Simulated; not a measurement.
# TlCl2C4N4, B3LYP5: a self-consistent calculation at fixed positions

Program: an electronic-structure code (development build), plane waves with its own PAW datasets. The system is an isolated atom, molecule or cluster in a periodic box.

## Input

Lengths are in Å, energies in eV and positions fractional. Keys for the starting density, mixing and convergence are left out.

```yaml
crystal:
  lattice:
    - [17.590491, 0.0, 0.0]
    - [0.0, 17.590491, 0.0]
    - [0.0, 0.0, 17.590491]
  atoms:
    - { symbol: Tl, position: [0.5, 0.5, 0.5] }
    - { symbol: Cl, position: [0.630497068, 0.5, 0.5] }
    - { symbol: Cl, position: [0.5, 0.630497068, 0.5] }
    - { symbol: C, position: [0.37883007, 0.5, 0.5] }
    - { symbol: "N", position: [0.31288535, 0.5, 0.5] }
    - { symbol: C, position: [0.5, 0.37883007, 0.5] }
    - { symbol: "N", position: [0.5, 0.31288535, 0.5] }
    - { symbol: C, position: [0.5, 0.5, 0.62116993] }
    - { symbol: "N", position: [0.5, 0.5, 0.68711465] }
    - { symbol: C, position: [0.5, 0.5, 0.37883007] }
    - { symbol: "N", position: [0.5, 0.5, 0.31288535] }
kpoints:
  mp_grid: { grid: [1, 1, 1], shift: [0, 0, 0] }
magnetization:
  spin_polarized: true
scf:
  occupations: { method: fermi_dirac }
hamiltonian:
  pseudopotentials: { kind: paw }
  xc: b3lyp5
basis:
  ecutwfc: 420
```

## Result

- Free energy: -16147.6723 eV per cell, -1467.9702 eV per atom (its zero depends on the PAW datasets)
- Valence electrons: 63
- k-points at the start of the run: 1
- Spin: collinear
- Total spin moment of the cell: about 1.0 μB

Electrons near each atom are the smooth valence density's integral over a sphere (radii in Å: Tl 1.40, Cl 1.28, C 1.06, N 1.02). The spheres may overlap, only waves up to 11 Å⁻¹ are summed, and the values aren't ionic charges. The spin moments are the program's own, from other spheres that don't overlap.

| Atom | Electrons | Spin moment, μB |
|---|---|---|
| Tl 1 | 11.89 | 0.10 |
| Cl 2 | 6.17 | 0.20 |
| Cl 3 | 6.17 | 0.20 |
| C 4 | 4.60 | 0.06 |
| N 5 | 5.18 | 0.01 |
| C 6 | 4.60 | 0.06 |
| N 7 | 5.18 | 0.01 |
| C 8 | 4.54 | 0.00 |
| N 9 | 5.16 | -0.01 |
| C 10 | 4.54 | 0.00 |
| N 11 | 5.16 | -0.01 |

Long-wave Fourier components of the smooth valence density, as its integral over the cell times exp(-iG·r), in electrons:

| h k l | d, Å | Re | Im |
|---|---|---|---|
| 0 0 1 | 17.590 | -53.5 | 0.00 |
| 0 1 0 | 17.590 | -55.4 | -2.34 |
| 1 0 0 | 17.590 | -55.4 | -2.34 |
| 0 1 1 | 12.438 | 46.2 | 2.34 |
| 0 1 -1 | 12.438 | 46.2 | 2.34 |
| 1 0 1 | 12.438 | 46.2 | 2.34 |
| 1 0 -1 | 12.438 | 46.2 | 2.34 |
| 1 1 0 | 12.438 | 48.1 | 4.68 |
| 1 -1 0 | 12.438 | 48.1 | 0.00 |
| 1 1 1 | 10.156 | -39.1 | -4.67 |
| 1 1 -1 | 10.156 | -39.1 | -4.67 |
| 1 -1 1 | 10.156 | -39.1 | 0.00 |
| 1 -1 -1 | 10.156 | -39.1 | 0.00 |
| 0 0 2 | 8.795 | 35.1 | 0.00 |

This state isn't known to be the ground state.
